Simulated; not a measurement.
# TeO2Tb2, PBE +U: a self-consistent calculation at fixed positions

Program: an electronic-structure code (development build), plane waves with its own PAW datasets. The cell matches entry 1522152 of the Crystallography Open Database, at 1.012 times its volume per atom.

## Input

Lengths are in Å, energies in eV and positions fractional. Keys for the starting density, mixing and convergence are left out.

```yaml
crystal:
  lattice:
    - [-1.97729648, 1.97729648, 6.25180897]
    - [1.97729648, -1.97729648, 6.25180897]
    - [1.97729648, 1.97729648, -6.25180897]
  symmetry: { detect: false, time_reversal: true }
  atoms:
    - { symbol: Te, position: [0.0, 0.0, 0.0] }
    - { symbol: O, position: [0.25, 0.75, 0.5] }
    - { symbol: O, position: [0.75, 0.25, 0.5] }
    - { symbol: Tb, position: [0.33894, 0.33894, 0.0], spin: 6.0 }
    - { symbol: Tb, position: [0.66106, 0.66106, 0.0], spin: 6.0 }
kpoints:
  mp_grid: { grid: [5, 5, 6], shift: [0.5, 0.5, 0.0] }
magnetization:
  spin_polarized: true
scf:
  occupations: { method: fermi_dirac }
  lower_state_search: standard
hamiltonian:
  pseudopotentials: { kind: paw }
  xc: pbe
  hubbard: { projectors: atomic, sites: [{ species: Tb, l: f, u_eff: 3.19 }] }
basis:
  ecutwfc: 420
```

## Result

- Free energy: -28011.1706 eV per cell, -5602.2341 eV per atom (its zero depends on the PAW datasets)
- Energy extrapolated to zero smearing: -28011.1703 eV per cell
- Valence electrons: 66
- k-points at the start of the run: 76
- Spin: collinear
- Total spin moment of the cell: about 0.0 μB

Electrons near each atom are the smooth valence density's integral over a sphere (radii in Å: Te 1.40, O 0.95, Tb 1.40). The spheres may overlap, only waves up to 11 Å⁻¹ are summed, and the values aren't ionic charges. The spin moments are the program's own, from other spheres that don't overlap.

| Atom | Electrons | Spin moment, μB |
|---|---|---|
| Te 1 | 14.20 | 0.00 |
| O 2 | 5.74 | 0.00 |
| O 3 | 5.75 | 0.00 |
| Tb 4 | 16.79 | -5.87 |
| Tb 5 | 16.79 | 5.87 |

Long-wave Fourier components of the smooth valence density, as its integral over the cell times exp(-iG·r), in electrons:

| h k l | d, Å | Re | Im |
|---|---|---|---|
| 1 1 -1 | 6.252 | -11.8 | 0.00 |
| 1 0 -1 | 3.771 | -2.88 | 0.00 |
| 0 1 0 | 3.771 | -2.88 | 0.00 |
| 0 1 -1 | 3.771 | -2.88 | 0.00 |
| 1 0 0 | 3.771 | -2.88 | 0.00 |
| 2 2 -2 | 3.126 | 4.48 | 0.00 |
| 1 2 -2 | 2.869 | 31.2 | 0.00 |
| 1 2 -1 | 2.869 | 31.2 | 0.00 |
| 2 1 -2 | 2.869 | 31.2 | 0.00 |
| 2 1 -1 | 2.869 | 31.2 | 0.00 |
| 0 0 1 | 2.796 | 21.8 | 0.00 |
| 1 -1 0 | 2.796 | 21.8 | 0.00 |
| 0 2 -1 | 2.553 | 7.27 | 0.00 |
| 1 1 -2 | 2.553 | 7.27 | 0.00 |

This state isn't known to be the ground state. An open f shell has many self-consistent states, and a run often ends in a higher one.
